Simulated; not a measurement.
# SrMg4Be3, PBE0: a self-consistent calculation at fixed positions

Program: an electronic-structure code (development build), plane waves with its own PAW datasets. The cell is a known structure type with other elements put in, at an estimated volume. It was generated, and needn't be a real material.

## Input

Lengths are in Å, energies in eV and positions fractional. Keys for the starting density, mixing and convergence are left out.

```yaml
crystal:
  lattice:
    - [4.298351, 0.0, 0.0]
    - [0.0, 4.298351, 0.0]
    - [0.0, 0.0, 8.113388]
  atoms:
    - { symbol: Sr, position: [0.0, 0.0, 0.0] }
    - { symbol: Mg, position: [0.0, 0.5, 0.31879] }
    - { symbol: Mg, position: [0.5, 0.0, 0.31879] }
    - { symbol: Mg, position: [0.0, 0.5, 0.68121] }
    - { symbol: Mg, position: [0.5, 0.0, 0.68121] }
    - { symbol: Be, position: [0.0, 0.0, 0.5] }
    - { symbol: Be, position: [0.5, 0.5, 0.14723] }
    - { symbol: Be, position: [0.5, 0.5, 0.85277] }
kpoints:
  mp_grid: { grid: [3, 3, 1], shift: [0, 0, 0] }
magnetization:
  spin_polarized: false
scf:
  occupations: { method: fermi_dirac, width: 0.0526 }
hamiltonian:
  pseudopotentials: { kind: paw }
  xc: pbe0
basis:
  ecutwfc: 420
```

## Result

The hybrid ran on the mesh above. Its free energy and density were then corrected to a 4×4×3 mesh, by adding the change that a PBE run showed between the two meshes.

- Free energy: -11519.1157 eV per cell, -1439.8895 eV per atom (its zero depends on the PAW datasets)
- Valence electrons: 56
- k-points at the start of the run: 3
- Spin: not polarised

Electrons near each atom are the smooth valence density's integral over a sphere (radii in Å: Sr 1.40, Mg 1.40, Be 1.31). The spheres may overlap, only waves up to 11 Å⁻¹ are summed, and the values aren't ionic charges.

| Atom | Electrons |
|---|---|
| Sr 1 | 8.08 |
| Mg 2 | 9.07 |
| Mg 3 | 9.07 |
| Mg 4 | 9.07 |
| Mg 5 | 9.07 |
| Be 6 | 1.78 |
| Be 7 | 1.69 |
| Be 8 | 1.69 |

Long-wave Fourier components of the smooth valence density, as its integral over the cell times exp(-iG·r), in electrons:

| h k l | d, Å | Re | Im |
|---|---|---|---|
| 0 0 1 | 8.113 | -6.60 | 0.00 |
| 0 1 0 | 4.298 | 5.33 | 0.00 |
| 1 0 0 | 4.298 | 5.33 | 0.00 |
| 0 0 2 | 4.057 | -14.1 | 0.00 |
| 0 1 1 | 3.798 | 3.77 | 0.00 |
| 0 1 -1 | 3.798 | 3.77 | 0.00 |
| 1 0 1 | 3.798 | 3.77 | 0.00 |
| 1 0 -1 | 3.798 | 3.77 | 0.00 |
| 1 1 0 | 3.039 | -22.1 | 0.00 |
| 1 -1 0 | 3.039 | -22.1 | 0.00 |
| 0 1 2 | 2.950 | 5.35 | 0.00 |
| 0 1 -2 | 2.950 | 5.35 | 0.00 |
| 1 0 2 | 2.950 | 5.35 | 0.00 |
| 1 0 -2 | 2.950 | 5.35 | 0.00 |

This state isn't known to be the ground state.
